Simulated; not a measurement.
# Si4Ru4Nb4, r2SCAN: a self-consistent calculation at fixed positions

Program: an electronic-structure code (development build), plane waves with its own PAW datasets. The cell is a crystal's, with a point defect. It was generated, and needn't be a real material.

## Input

Lengths are in Å, energies in eV and positions fractional. Keys for the starting density, mixing and convergence are left out.

```yaml
crystal:
  lattice:
    - [6.762225, -0.006405, -0.178057]
    - [-0.00379, 3.724297, 0.04347]
    - [-0.202055, 0.08336, 7.008811]
  atoms:
    - { symbol: Si, position: [0.714457, 0.22748, 0.390797] }
    - { symbol: Si, position: [0.764504, 0.732585, 0.887212] }
    - { symbol: Si, position: [0.234489, 0.219032, 0.147703] }
    - { symbol: Si, position: [0.27896, 0.708265, 0.616619] }
    - { symbol: Ru, position: [0.955924, 0.220553, 0.650675] }
    - { symbol: Nb, position: [0.514656, 0.747903, 0.162635] }
    - { symbol: Nb, position: [0.459824, 0.266572, 0.833357] }
    - { symbol: Nb, position: [0.021395, 0.686371, 0.3374] }
    - { symbol: Ru, position: [0.355199, 0.234926, 0.444202] }
    - { symbol: Ru, position: [0.170178, 0.74331, 0.935353] }
    - { symbol: Ru, position: [0.825547, 0.252166, 0.060458] }
    - { symbol: Nb, position: [0.65139, 0.719591, 0.557364] }
kpoints:
  mp_grid: { grid: [3, 5, 3], shift: [0.5, 0.0, 0.0] }
magnetization:
  spin_polarized: false
scf:
  occupations: { method: fermi_dirac, width: 0.0312 }
  lower_state_search: "off"
hamiltonian:
  pseudopotentials: { kind: paw }
  xc: r2scan
basis:
  ecutwfc: 500
```

## Result

- Free energy: -44376.2360 eV per cell, -3698.0197 eV per atom (its zero depends on the PAW datasets)
- Energy extrapolated to zero smearing: -44376.2201 eV per cell
- Valence electrons: 132
- k-points at the start of the run: 23
- Spin: not polarised

Electrons near each atom are the smooth valence density's integral over a sphere (radii in Å: Si 1.40, Ru 1.40, Nb 1.40). The spheres may overlap, only waves up to 11 Å⁻¹ are summed, and the values aren't ionic charges.

| Atom | Electrons |
|---|---|
| Si 1 | 4.50 |
| Si 2 | 4.27 |
| Si 3 | 4.26 |
| Si 4 | 4.31 |
| Ru 5 | 15.12 |
| Nb 6 | 11.45 |
| Nb 7 | 11.47 |
| Nb 8 | 11.31 |
| Ru 9 | 15.85 |
| Ru 10 | 15.42 |
| Ru 11 | 15.57 |
| Nb 12 | 12.07 |

Long-wave Fourier components of the smooth valence density, as the integral over the cell of the density times exp(-iG·r), in electrons:

| h k l | d, Å | Re | Im |
|---|---|---|---|
| 0 0 1 | 7.000 | -0.80 | 1.24 |
| 1 0 0 | 6.754 | 0.27 | -1.35 |
| 1 0 -1 | 5.000 | 2.03 | -2.41 |
| 1 0 1 | 4.732 | 3.85 | 3.47 |
| 0 1 0 | 3.724 | -3.42 | -6.67 |
| 0 0 2 | 3.500 | 15.8 | -1.29 |
| 2 0 0 | 3.377 | 7.69 | 8.58 |
| 0 1 1 | 3.320 | 8.93 | 7.43 |
| 1 -1 0 | 3.262 | -5.52 | 0.51 |
| 1 1 0 | 3.260 | 5.14 | -1.43 |
| 0 1 -1 | 3.256 | -8.85 | 3.87 |
| 1 0 -2 | 3.180 | -23.4 | 3.21 |
| 2 0 -1 | 3.109 | -8.77 | -4.82 |
| 1 0 2 | 3.040 | 21.2 | -4.01 |

This state isn't known to be the ground state.
